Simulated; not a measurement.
# Na4O8Ge2Co2, PBE: a self-consistent calculation at fixed positions

Program: an electronic-structure code (development build), plane waves with its own PAW datasets. The cell is a crystal's, with a point defect. It was generated, and needn't be a real material.

## Input

Lengths are in Å, energies in eV and positions fractional. Keys for the starting density, mixing and convergence are left out.

```yaml
crystal:
  lattice:
    - [5.195581, 0.010136, -0.016466]
    - [0.01266, 7.145917, 0.027337]
    - [-0.017326, 0.021348, 5.524114]
  atoms:
    - { symbol: Na, position: [0.492458, 0.232879, 0.307089] }
    - { symbol: Na, position: [0.967723, 0.749322, 0.673] }
    - { symbol: O, position: [0.903459, 0.236563, 0.367252] }
    - { symbol: O, position: [0.38825, 0.716741, 0.644169] }
    - { symbol: O, position: [0.414354, 0.579647, 0.14292] }
    - { symbol: O, position: [0.908187, 0.06517, 0.875501] }
    - { symbol: O, position: [0.376794, 0.968509, 0.19186] }
    - { symbol: Ge, position: [0.850734, 0.453152, 0.792866] }
    - { symbol: Na, position: [0.013153, 0.527941, 0.188143] }
    - { symbol: Na, position: [0.413925, 0.005153, 0.834872] }
    - { symbol: Co, position: [0.005904, 0.98264, 0.22732] }
    - { symbol: Co, position: [0.481682, 0.505588, 0.764395] }
    - { symbol: O, position: [0.822177, 0.793684, 0.283823] }
    - { symbol: O, position: [0.323338, 0.265573, 0.688314] }
    - { symbol: O, position: [0.013865, 0.24295, 0.686976] }
    - { symbol: Ge, position: [0.498979, 0.738173, 0.309137] }
kpoints:
  mp_grid: { grid: [4, 3, 3], shift: [0.5, 0.5, 0.5] }
magnetization:
  spin_polarized: false
scf:
  occupations: { method: fermi_dirac }
  lower_state_search: "off"
hamiltonian:
  pseudopotentials: { kind: paw }
  xc: pbe
basis:
  ecutwfc: 420
```

## Result

- Free energy: -29314.2258 eV per cell, -1832.1391 eV per atom (its zero depends on the PAW datasets)
- Energy extrapolated to zero smearing: -29313.9921 eV per cell
- Valence electrons: 146
- k-points at the start of the run: 18
- Spin: not polarised

Electrons near each atom are the smooth valence density's integral over a sphere (radii in Å: Na 1.40, O 0.95, Ge 1.40, Co 1.39). The spheres may overlap, only waves up to 11 Å⁻¹ are summed, and the values aren't ionic charges.

| Atom | Electrons |
|---|---|
| Na 1 | 8.57 |
| Na 2 | 8.63 |
| O 3 | 5.47 |
| O 4 | 5.75 |
| O 5 | 5.95 |
| O 6 | 5.45 |
| O 7 | 5.73 |
| Ge 8 | 13.85 |
| Na 9 | 8.65 |
| Na 10 | 8.73 |
| Co 11 | 17.35 |
| Co 12 | 17.75 |
| O 13 | 5.90 |
| O 14 | 5.55 |
| O 15 | 5.53 |
| Ge 16 | 15.41 |

Long-wave Fourier components of the smooth valence density, as its integral over the cell times exp(-iG·r), in electrons:

| h k l | d, Å | Re | Im |
|---|---|---|---|
| 0 1 0 | 7.146 | -5.98 | 8.13 |
| 0 0 1 | 5.524 | -0.04 | -0.99 |
| 1 0 0 | 5.196 | -2.42 | -0.56 |
| 0 1 1 | 4.387 | 14.7 | -28.0 |
| 0 1 -1 | 4.354 | -11.8 | 25.0 |
| 1 1 0 | 4.210 | 15.7 | -15.9 |
| 1 -1 0 | 4.195 | 13.9 | 1.89 |
| 1 0 -1 | 3.796 | 2.32 | 5.92 |
| 1 0 1 | 3.773 | 2.17 | -6.92 |
| 0 2 0 | 3.573 | 12.8 | -3.84 |
| 1 -1 -1 | 3.356 | -11.8 | -2.08 |
| 1 1 -1 | 3.349 | -4.77 | -0.97 |
| 1 1 1 | 3.347 | 5.80 | -2.50 |
| 1 -1 1 | 3.325 | 4.59 | -5.38 |

This state isn't known to be the ground state.
